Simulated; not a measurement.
# CoF6Zn, PBE +U: a self-consistent calculation at fixed positions

Program: an electronic-structure code (development build), plane waves with its own PAW datasets. The cell is a known structure type with other elements put in, then strained and with its atoms displaced. It was generated, and needn't be a real material.

## Input

Lengths are in Å, energies in eV and positions fractional. Keys for the starting density, mixing and convergence are left out.

```yaml
crystal:
  lattice:
    - [2.498666, 4.238266, 0.006796]
    - [-2.569335, 4.279067, 0.031801]
    - [0.000426, -2.818498, 4.401255]
  atoms:
    - { symbol: Co, position: [0.983947, 0.992518, 0.013919] }
    - { symbol: F, position: [0.210282, 0.661286, 0.748285] }
    - { symbol: F, position: [0.854847, 0.262658, 0.74831] }
    - { symbol: F, position: [0.673139, 0.861948, 0.740798] }
    - { symbol: F, position: [0.789347, 0.356984, 0.257451] }
    - { symbol: F, position: [0.176749, 0.750552, 0.253343] }
    - { symbol: F, position: [0.366304, 0.153736, 0.252779] }
    - { symbol: Zn, position: [0.508588, 0.502363, 0.495244] }
kpoints:
  mp_grid: { grid: [5, 4, 4], shift: [0.0, 0.0, 0.0] }
magnetization:
  spin_polarized: true
scf:
  occupations: { method: cold, width: 0.039 }
hamiltonian:
  pseudopotentials: { kind: paw }
  xc: pbe
  hubbard:
    projectors: all-electron-ortho-atomic
    sites: [{ species: Co, l: d, u_eff: 2.91 }]
basis:
  ecutwfc: 420
```

## Result

- Free energy: -13290.5587 eV per cell, -1661.3198 eV per atom (its zero depends on the PAW datasets)
- Energy extrapolated to zero smearing: -13290.5587 eV per cell
- Valence electrons: 71
- k-points at the start of the run: 42
- Spin: collinear
- Total spin moment of the cell: about -1.0 μB

Electrons near each atom are the smooth valence density's integral over a sphere (radii in Å: Co 1.39, F 0.96, Zn 1.40). The spheres may overlap, only waves up to 11 Å⁻¹ are summed, and the values aren't ionic charges. The spin moments are the program's own, from other spheres that don't overlap.

| Atom | Electrons | Spin moment, μB |
|---|---|---|
| Co 1 | 18.11 | -1.02 |
| F 2 | 6.68 | 0.03 |
| F 3 | 6.68 | 0.06 |
| F 4 | 6.77 | -0.01 |
| F 5 | 6.72 | 0.00 |
| F 6 | 6.76 | 0.01 |
| F 7 | 6.69 | 0.04 |
| Zn 8 | 12.35 | 0.06 |

Eigenvalues of the Hubbard occupation matrices (spin up; spin down):

- Co 1 3d: 0.20 0.34 0.37 1.00 1.00; 0.51 0.54 0.99 0.99 1.00

Long-wave Fourier components of the smooth valence density, as its integral over the cell times exp(-iG·r), in electrons:

| h k l | d, Å | Re | Im |
|---|---|---|---|
| 0 0 1 | 4.414 | 3.36 | -1.50 |
| 0 1 0 | 4.180 | 4.26 | 0.77 |
| 1 0 0 | 4.106 | 6.88 | 2.09 |
| 1 1 -1 | 4.043 | 7.11 | 4.44 |
| 0 1 -1 | 3.634 | 29.2 | 0.83 |
| 1 0 -1 | 3.627 | 30.1 | -0.92 |
| 1 1 0 | 3.596 | 27.7 | 1.57 |
| 0 1 1 | 2.659 | 13.0 | 0.05 |
| 1 0 1 | 2.623 | 12.2 | 1.54 |
| 1 1 -2 | 2.602 | 13.2 | 1.75 |
| 1 -1 0 | 2.534 | 4.07 | 0.00 |
| 1 2 -1 | 2.494 | 4.78 | 5.22 |
| 2 1 -1 | 2.460 | 9.01 | 4.43 |
| 1 0 -2 | 2.262 | 0.81 | 3.31 |

This state isn't known to be the ground state.
